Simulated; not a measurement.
# La3B3Ga, r2SCAN: a self-consistent calculation at fixed positions

Program: an electronic-structure code (development build), plane waves with its own PAW datasets. The cell is a known structure type with other elements put in, at an estimated volume. It was generated, and needn't be a real material.

## Input

Lengths are in Å, energies in eV and positions fractional. Keys for the starting density, mixing and convergence are left out.

```yaml
crystal:
  lattice:
    - [5.181529, 0.0, 0.0]
    - [0.0, 5.181529, 0.0]
    - [0.0, 0.0, 5.181529]
  atoms:
    - { symbol: La, position: [0.5, 0.5, 0.0] }
    - { symbol: La, position: [0.0, 0.5, 0.5] }
    - { symbol: La, position: [0.5, 0.0, 0.5] }
    - { symbol: B, position: [0.5, 0.0, 0.0] }
    - { symbol: B, position: [0.0, 0.5, 0.0] }
    - { symbol: B, position: [0.0, 0.0, 0.5] }
    - { symbol: Ga, position: [0.5, 0.5, 0.5] }
kpoints:
  mp_grid: { grid: [4, 4, 4], shift: [0.0, 0.0, 0.0] }
magnetization:
  spin_polarized: false
scf:
  occupations: { method: fermi_dirac }
  lower_state_search: "off"
hamiltonian:
  pseudopotentials: { kind: paw }
  xc: r2scan
basis:
  ecutwfc: 500
```

## Result

- Free energy: -23041.8713 eV per cell, -3291.6959 eV per atom (its zero depends on the PAW datasets)
- Energy extrapolated to zero smearing: -23041.7419 eV per cell
- Valence electrons: 55
- k-points at the start of the run: 10
- Spin: not polarised

Electrons near each atom are the smooth valence density's integral over a sphere (radii in Å: La 1.40, B 1.15, Ga 1.40). The spheres may overlap, only waves up to 11 Å⁻¹ are summed, and the values aren't ionic charges.

| Atom | Electrons |
|---|---|
| La 1 | 8.65 |
| La 2 | 8.65 |
| La 3 | 8.65 |
| B 4 | 2.46 |
| B 5 | 2.46 |
| B 6 | 2.46 |
| Ga 7 | 12.96 |

Long-wave Fourier components of the smooth valence density, as its integral over the cell times exp(-iG·r), in electrons:

| h k l | d, Å | Re | Im |
|---|---|---|---|
| 0 0 1 | 5.181 | -16.5 | 0.00 |
| 0 1 0 | 5.181 | -16.5 | 0.00 |
| 1 0 0 | 5.181 | -16.5 | 0.00 |
| 0 1 1 | 3.664 | 2.96 | 0.00 |
| 0 1 -1 | 3.664 | 2.96 | 0.00 |
| 1 0 1 | 3.664 | 2.96 | 0.00 |
| 1 0 -1 | 3.664 | 2.96 | 0.00 |
| 1 1 0 | 3.664 | 2.96 | 0.00 |
| 1 -1 0 | 3.664 | 2.96 | 0.00 |
| 1 1 1 | 2.992 | -1.06 | 0.00 |
| 1 1 -1 | 2.992 | -1.06 | 0.00 |
| 1 -1 1 | 2.992 | -1.06 | 0.00 |
| 1 -1 -1 | 2.992 | -1.06 | 0.00 |
| 0 0 2 | 2.591 | 20.4 | 0.00 |

This state isn't known to be the ground state.
